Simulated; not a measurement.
# DyPd3Tl, a composed functional: a self-consistent calculation at fixed positions

Program: an electronic-structure code (development build), plane waves with its own PAW datasets. The cell is a known structure type with other elements put in, then strained and with its atoms displaced. It was generated, and needn't be a real material.

## Input

Lengths are in Å, energies in eV and positions fractional. Keys for the starting density, mixing and convergence are left out.

```yaml
crystal:
  lattice:
    - [4.658049, -0.027514, 0.168885]
    - [-0.027514, 4.634973, 0.053821]
    - [0.168885, 0.053821, 4.686896]
  atoms:
    - { symbol: Dy, position: [0.007145, 0.008382, 0.008215] }
    - { symbol: Pd, position: [0.002554, 0.500293, 0.512031] }
    - { symbol: Pd, position: [0.504596, 0.99419, 0.50087] }
    - { symbol: Pd, position: [0.490935, 0.513646, 0.002228] }
    - { symbol: Tl, position: [0.497582, 0.509546, 0.506759] }
kpoints:
  mp_grid: { grid: [4, 4, 4], shift: [0.0, 0.0, 0.5] }
magnetization:
  spin_polarized: false
scf:
  occupations: { method: fermi_dirac }
  lower_state_search: standard
hamiltonian:
  pseudopotentials: { kind: paw }
  xc: { exchange: r2scan, correlation: pbesol }
basis:
  ecutwfc: 500
```

## Result

- Free energy: -43077.6086 eV per cell, -8615.5217 eV per atom (its zero depends on the PAW datasets)
- Energy extrapolated to zero smearing: -43077.4167 eV per cell
- Valence electrons: 87
- k-points at the start of the run: 32
- Spin: not polarised

Electrons near each atom are the smooth valence density's integral over a sphere (radii in Å: Dy 1.40, Pd 1.40, Tl 1.40). The spheres may overlap, only waves up to 11 Å⁻¹ are summed, and the values aren't ionic charges.

| Atom | Electrons |
|---|---|
| Dy 1 | 17.65 |
| Pd 2 | 17.65 |
| Pd 3 | 17.69 |
| Pd 4 | 17.63 |
| Tl 5 | 12.47 |

Long-wave Fourier components of the smooth valence density, as its integral over the cell times exp(-iG·r), in electrons:

| h k l | d, Å | Re | Im |
|---|---|---|---|
| 0 0 1 | 4.677 | -8.76 | 0.59 |
| 1 0 0 | 4.649 | -8.74 | -1.53 |
| 0 1 0 | 4.634 | -8.70 | 1.60 |
| 1 0 1 | 3.423 | 8.61 | -1.35 |
| 0 1 1 | 3.331 | 8.35 | -2.30 |
| 1 -1 0 | 3.304 | 8.26 | 3.47 |
| 1 1 0 | 3.260 | 8.23 | -1.87 |
| 0 1 -1 | 3.253 | 8.29 | 1.15 |
| 1 0 -1 | 3.184 | 8.19 | -1.38 |
| 1 1 1 | 2.764 | 38.2 | -2.67 |
| 1 -1 1 | 2.743 | 38.0 | -1.07 |
| 1 -1 -1 | 2.655 | 36.9 | 1.63 |
| 1 1 -1 | 2.594 | 36.3 | 0.07 |
| 0 0 2 | 2.338 | 42.7 | -3.22 |

This state isn't known to be the ground state.
